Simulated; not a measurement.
# Ba2Ag2S4, r2SCAN with spin-orbit coupling: a self-consistent calculation at fixed positions

Program: an electronic-structure code (development build), plane waves with its own PAW datasets. The cell is a known structure type with other elements put in, at an estimated volume. It was generated, and needn't be a real material.

## Input

Lengths are in Å, energies in eV and positions fractional. Keys for the starting density, mixing and convergence are left out.

```yaml
crystal:
  lattice:
    - [4.436931, 0.0, 0.0]
    - [0.0, 4.992823, 0.0]
    - [0.0, 0.0, 9.833707]
  atoms:
    - { symbol: Ba, position: [0.25, 0.75, 0.32245] }
    - { symbol: Ba, position: [0.75, 0.25, 0.67755] }
    - { symbol: Ag, position: [0.75, 0.25, 0.0906] }
    - { symbol: Ag, position: [0.25, 0.75, 0.9094] }
    - { symbol: S, position: [0.75, 0.75, 0.0557] }
    - { symbol: S, position: [0.25, 0.25, 0.9443] }
    - { symbol: S, position: [0.75, 0.25, 0.3473] }
    - { symbol: S, position: [0.25, 0.75, 0.6527] }
kpoints:
  mp_grid: { grid: [4, 4, 2], shift: [0.0, 0.5, 0.0] }
magnetization:
  noncollinear: true
  spin_orbit: true
scf:
  occupations: { method: cold, width: 0.023 }
hamiltonian:
  pseudopotentials: { kind: paw_fr }
  xc: r2scan
basis:
  ecutwfc: 500
```

## Result

- Free energy: -30726.3142 eV per cell, -3840.7893 eV per atom (its zero depends on the PAW datasets)
- Energy extrapolated to zero smearing: -30726.3142 eV per cell
- Valence electrons: 82
- k-points at the start of the run: 12
- Spin: spinor wavefunctions, with every site's spin moment under 0.01 μB

Electrons near each atom are the smooth valence density's integral over a sphere (radii in Å: Ba 1.40, Ag 1.40, S 1.32). The spheres may overlap, only waves up to 11 Å⁻¹ are summed, and the values aren't ionic charges.

| Atom | Electrons |
|---|---|
| Ba 1 | 7.30 |
| Ba 2 | 7.30 |
| Ag 3 | 18.06 |
| Ag 4 | 18.06 |
| S 5 | 5.29 |
| S 6 | 5.29 |
| S 7 | 5.30 |
| S 8 | 5.30 |

Long-wave Fourier components of the smooth valence density, as its integral over the cell times exp(-iG·r), in electrons:

| h k l | d, Å | Re | Im |
|---|---|---|---|
| 0 0 1 | 9.834 | 26.9 | 0.00 |
| 0 0 2 | 4.917 | 9.45 | 0.00 |
| 0 1 1 | 4.452 | -10.6 | 0.00 |
| 0 1 -1 | 4.452 | 10.6 | 0.00 |
| 1 0 1 | 4.044 | 15.9 | 0.00 |
| 1 0 -1 | 4.044 | -15.9 | 0.00 |
| 0 1 2 | 3.503 | -21.4 | 0.00 |
| 0 1 -2 | 3.503 | 21.4 | 0.00 |
| 1 1 0 | 3.317 | 35.1 | 0.00 |
| 1 -1 0 | 3.317 | -35.1 | 0.00 |
| 1 0 2 | 3.294 | 28.7 | 0.00 |
| 1 0 -2 | 3.294 | -28.7 | 0.00 |
| 0 0 3 | 3.278 | 13.1 | 0.00 |
| 1 1 1 | 3.143 | 10.0 | 0.00 |

This state isn't known to be the ground state.
